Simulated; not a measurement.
# NEr3In, PBE +U: a self-consistent calculation at fixed positions

Program: an electronic-structure code (development build), plane waves with its own PAW datasets. The cell is strained, with displaced atoms. It was generated, and needn't be a real material.

## Input

Lengths are in Å, energies in eV and positions fractional. Keys for the starting density, mixing and convergence are left out.

```yaml
crystal:
  lattice:
    - [4.835669, -0.005111, -0.035288]
    - [-0.005111, 4.60526, 0.015704]
    - [-0.035288, 0.015704, 4.649938]
  atoms:
    - { symbol: "N", position: [0.50906, 0.505613, 0.500618] }
    - { symbol: Er, position: [0.511296, 0.502846, 0.001208] }
    - { symbol: Er, position: [0.996703, 0.492825, 0.499049] }
    - { symbol: Er, position: [0.48559, 0.996392, 0.507075] }
    - { symbol: In, position: [0.006199, 0.020709, 0.969769] }
kpoints:
  mp_grid: { grid: [4, 4, 4], shift: [0.5, 0.5, 0.5] }
magnetization:
  spin_polarized: true
scf:
  occupations: { method: fermi_dirac }
hamiltonian:
  pseudopotentials: { kind: paw }
  xc: pbe
  hubbard:
    projectors: all-electron-ortho-atomic
    sites: [{ species: Er, l: f, u_eff: 3.63 }]
basis:
  ecutwfc: 420
```

## Result

- Free energy: -42246.2849 eV per cell, -8449.2570 eV per atom (its zero depends on the PAW datasets)
- Energy extrapolated to zero smearing: -42246.1971 eV per cell
- Valence electrons: 84
- k-points at the start of the run: 32
- Spin: collinear
- Total spin moment of the cell: about 8.4 μB

Electrons near each atom are the smooth valence density's integral over a sphere (radii in Å: N 1.02, Er 1.40, In 1.40). The spheres may overlap, only waves up to 11 Å⁻¹ are summed, and the values aren't ionic charges. The spin moments are the program's own, from other spheres that don't overlap.

| Atom | Electrons | Spin moment, μB |
|---|---|---|
| N 1 | 4.94 | -0.01 |
| Er 2 | 20.04 | 2.78 |
| Er 3 | 19.99 | 2.76 |
| Er 4 | 20.06 | 2.79 |
| In 5 | 11.63 | -0.01 |

Long-wave Fourier components of the smooth valence density, as its integral over the cell times exp(-iG·r), in electrons:

| h k l | d, Å | Re | Im |
|---|---|---|---|
| 1 0 0 | 4.835 | -12.1 | -0.13 |
| 0 0 1 | 4.649 | -12.2 | 2.51 |
| 0 1 0 | 4.605 | -12.1 | -1.25 |
| 1 0 -1 | 3.377 | -3.63 | 0.72 |
| 1 -1 0 | 3.338 | -3.31 | -0.81 |
| 1 1 0 | 3.331 | -3.36 | -5.85 |
| 1 0 1 | 3.327 | -3.35 | 2.51 |
| 0 1 1 | 3.283 | -3.33 | 1.83 |
| 0 1 -1 | 3.261 | -3.72 | -2.95 |
| 1 -1 -1 | 2.731 | 44.0 | -0.13 |
| 1 1 -1 | 2.715 | 43.3 | -0.29 |
| 1 1 1 | 2.701 | 43.7 | 1.05 |
| 1 -1 1 | 2.692 | 43.4 | 1.23 |
| 2 0 0 | 2.418 | 45.3 | 0.18 |

This state isn't known to be the ground state. An open f shell has many self-consistent states, and a run often ends in a higher one.
